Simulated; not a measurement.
# Cl2, PBE: a self-consistent calculation at fixed positions

Program: an electronic-structure code (development build), plane waves with its own PAW datasets. The cell is a crystal's, with a point defect. It was generated, and needn't be a real material.

## Input

Lengths are in Å, energies in eV and positions fractional. Keys for the starting density, mixing and convergence are left out.

```yaml
crystal:
  lattice:
    - [-0.03208, 3.338959, 3.614872]
    - [3.356637, -0.02781, 3.610601]
    - [3.421846, 3.399897, -0.093018]
  atoms:
    - { symbol: Cl, position: [0.090997, 0.368158, 0.297376] }
    - { symbol: Cl, position: [0.751247, 0.736643, 0.780084] }
kpoints:
  mp_grid: { grid: [5, 5, 5], shift: [0.0, 0.5, 0.5] }
magnetization:
  spin_polarized: false
scf:
  occupations: { method: fermi_dirac }
  lower_state_search: "off"
hamiltonian:
  pseudopotentials: { kind: paw }
  xc: pbe
basis:
  ecutwfc: 420
```

## Result

- Free energy: -2157.2043 eV per cell, -1078.6022 eV per atom (its zero depends on the PAW datasets)
- Energy extrapolated to zero smearing: -2157.1127 eV per cell
- Valence electrons: 14
- k-points at the start of the run: 63
- Spin: not polarised

Electrons near each atom are the smooth valence density's integral over a sphere (radii in Å: Cl 1.28). The spheres may overlap, only waves up to 11 Å⁻¹ are summed, and the values aren't ionic charges.

| Atom | Electrons |
|---|---|
| Cl 1 | 5.82 |
| Cl 2 | 5.82 |

Long-wave Fourier components of the smooth valence density, as its integral over the cell times exp(-iG·r), in electrons:

| h k l | d, Å | Re | Im |
|---|---|---|---|
| 0 0 1 | 4.096 | -0.50 | 0.12 |
| 1 0 0 | 4.002 | 3.92 | 2.12 |
| 0 1 0 | 3.997 | -3.53 | 1.21 |
| 1 1 1 | 3.958 | -0.33 | 0.03 |
| 1 1 0 | 3.657 | -8.24 | -1.38 |
| 0 1 1 | 3.404 | -5.99 | 3.86 |
| 1 0 1 | 3.382 | -6.90 | -1.78 |
| 1 0 -1 | 2.527 | 3.13 | 2.85 |
| 0 1 -1 | 2.515 | 4.63 | -0.40 |
| 1 2 1 | 2.458 | 4.04 | -1.74 |
| 2 1 1 | 2.453 | 3.66 | 1.63 |
| 1 1 2 | 2.411 | 4.55 | -1.51 |
| 1 -1 0 | 2.388 | 1.81 | 1.96 |
| 1 1 -1 | 2.209 | 0.47 | 0.20 |

This state isn't known to be the ground state.
